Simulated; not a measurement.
# ZnNi, a composed functional: a self-consistent calculation at fixed positions

Program: an electronic-structure code (development build), plane waves with its own PAW datasets. The cell matches entry 1523094 of the Crystallography Open Database, at 1.028 times its volume per atom.

## Input

Lengths are in Å, energies in eV and positions fractional. Keys for the starting density, mixing and convergence are left out.

```yaml
crystal:
  lattice:
    - [0.0, 2.73044087, 2.73044087]
    - [2.73044087, 0.0, 2.73044087]
    - [2.73044087, 2.73044087, 0.0]
  atoms:
    - { symbol: Zn, position: [0.25, 0.25, 0.25] }
    - { symbol: Ni, position: [0.0, 0.0, 0.0], spin: 2.0 }
kpoints:
  mp_grid: { grid: [6, 6, 6], shift: [0, 0, 0] }
magnetization:
  spin_polarized: true
scf:
  occupations: { method: fermi_dirac, width: 0.1171 }
hamiltonian:
  pseudopotentials: { kind: paw }
  xc:
    exchange: pbe
    correlation: pbe
    exx: { coeff: 0.449, omega: 0.128 }
basis:
  ecutwfc: 420
```

## Result

- Free energy: -9154.3157 eV per cell, -4577.1579 eV per atom (its zero depends on the PAW datasets)
- Energy extrapolated to zero smearing: -9154.3053 eV per cell
- Valence electrons: 30
- k-points at the start of the run: 16
- Spin: collinear
- Total spin moment of the cell: about 1.0 μB

Electrons near each atom are the smooth valence density's integral over a sphere (radii in Å: Zn 1.40, Ni 1.38). The spheres may overlap, only waves up to 11 Å⁻¹ are summed, and the values aren't ionic charges. The spin moments are the program's own, from other spheres that don't overlap.

| Atom | Electrons | Spin moment, μB |
|---|---|---|
| Zn 1 | 11.30 | -0.01 |
| Ni 2 | 17.39 | 1.00 |

Long-wave Fourier components of the smooth valence density, as its integral over the cell times exp(-iG·r), in electrons:

| h k l | d, Å | Re | Im |
|---|---|---|---|
| 0 1 0 | 3.153 | 13.9 | -8.63 |
| 1 0 0 | 3.153 | 13.9 | -8.63 |
| 1 1 1 | 3.153 | 13.9 | 8.63 |
| 0 0 1 | 3.153 | 13.9 | -8.63 |
| 0 1 1 | 2.730 | 4.92 | 0.00 |
| 1 0 1 | 2.730 | 5.09 | 0.00 |
| 1 1 0 | 2.730 | 4.92 | 0.00 |
| 1 1 2 | 1.931 | 16.7 | 0.00 |
| 1 -1 0 | 1.931 | 16.7 | 0.00 |
| 0 1 -1 | 1.931 | 16.7 | 0.00 |
| 1 0 -1 | 1.931 | 16.5 | 0.00 |
| 1 2 1 | 1.931 | 16.5 | 0.00 |
| 2 1 1 | 1.931 | 16.7 | 0.00 |
| 1 -1 1 | 1.647 | 8.96 | -5.42 |

This state isn't known to be the ground state.
